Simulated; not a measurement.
# K2Li2Se2, a composed functional: a self-consistent calculation at fixed positions

Program: an electronic-structure code (development build), plane waves with its own PAW datasets. The cell is a known structure type with other elements put in, at an estimated volume. It was generated, and needn't be a real material.

## Input

Lengths are in Å, energies in eV and positions fractional. Keys for the starting density, mixing and convergence are left out.

```yaml
crystal:
  lattice:
    - [2.66342, 4.613176, 0.0]
    - [-2.66342, 4.613176, 0.0]
    - [0.0, 0.0, 8.748351]
  atoms:
    - { symbol: K, position: [0.0, 0.0, 0.0] }
    - { symbol: K, position: [0.0, 0.0, 0.5] }
    - { symbol: Li, position: [0.6667, 0.6666, 0.25] }
    - { symbol: Li, position: [0.3334, 0.3333, 0.75] }
    - { symbol: Se, position: [0.3333, 0.3334, 0.25] }
    - { symbol: Se, position: [0.6666, 0.6667, 0.75] }
kpoints:
  mp_grid: { grid: [4, 4, 2], shift: [0.0, 0.0, 0.5] }
magnetization:
  spin_polarized: false
scf:
  occupations: { method: fermi_dirac, width: 0.0308 }
  lower_state_search: "off"
hamiltonian:
  pseudopotentials: { kind: paw }
  xc: { exchange: slater, correlation: lyp }
basis:
  ecutwfc: 420
```

## Result

- Free energy: -14046.4187 eV per cell, -2341.0698 eV per atom (its zero depends on the PAW datasets)
- Energy extrapolated to zero smearing: -14046.4187 eV per cell
- Valence electrons: 56
- k-points at the start of the run: 7
- Spin: not polarised

Electrons near each atom are the smooth valence density's integral over a sphere (radii in Å: K 1.40, Li 1.40, Se 1.40). The spheres may overlap, only waves up to 11 Å⁻¹ are summed, and the values aren't ionic charges.

| Atom | Electrons |
|---|---|
| K 1 | 7.80 |
| K 2 | 7.80 |
| Li 3 | 2.27 |
| Li 4 | 2.27 |
| Se 5 | 14.80 |
| Se 6 | 14.80 |

Long-wave Fourier components of the smooth valence density, as the integral over the cell of the density times exp(-iG·r), in electrons:

| h k l | d, Å | Re | Im |
|---|---|---|---|
| 0 1 0 | 4.613 | -2.40 | 0.00 |
| 1 0 0 | 4.613 | -2.40 | 0.00 |
| 1 1 0 | 4.613 | -2.39 | 0.00 |
| 0 0 2 | 4.374 | -17.8 | 0.00 |
| 0 1 1 | 4.081 | -18.9 | 0.01 |
| 0 1 -1 | 4.081 | 18.9 | -0.01 |
| 1 0 1 | 4.081 | -18.9 | -0.01 |
| 1 0 -1 | 4.081 | 18.9 | 0.01 |
| 1 1 1 | 4.081 | 18.9 | 0.00 |
| 1 1 -1 | 4.081 | -18.9 | 0.00 |
| 0 1 2 | 3.174 | 23.6 | 0.00 |
| 0 1 -2 | 3.174 | 23.6 | 0.00 |
| 1 0 2 | 3.174 | 23.6 | 0.00 |
| 1 0 -2 | 3.174 | 23.6 | 0.00 |

This state isn't known to be the ground state.
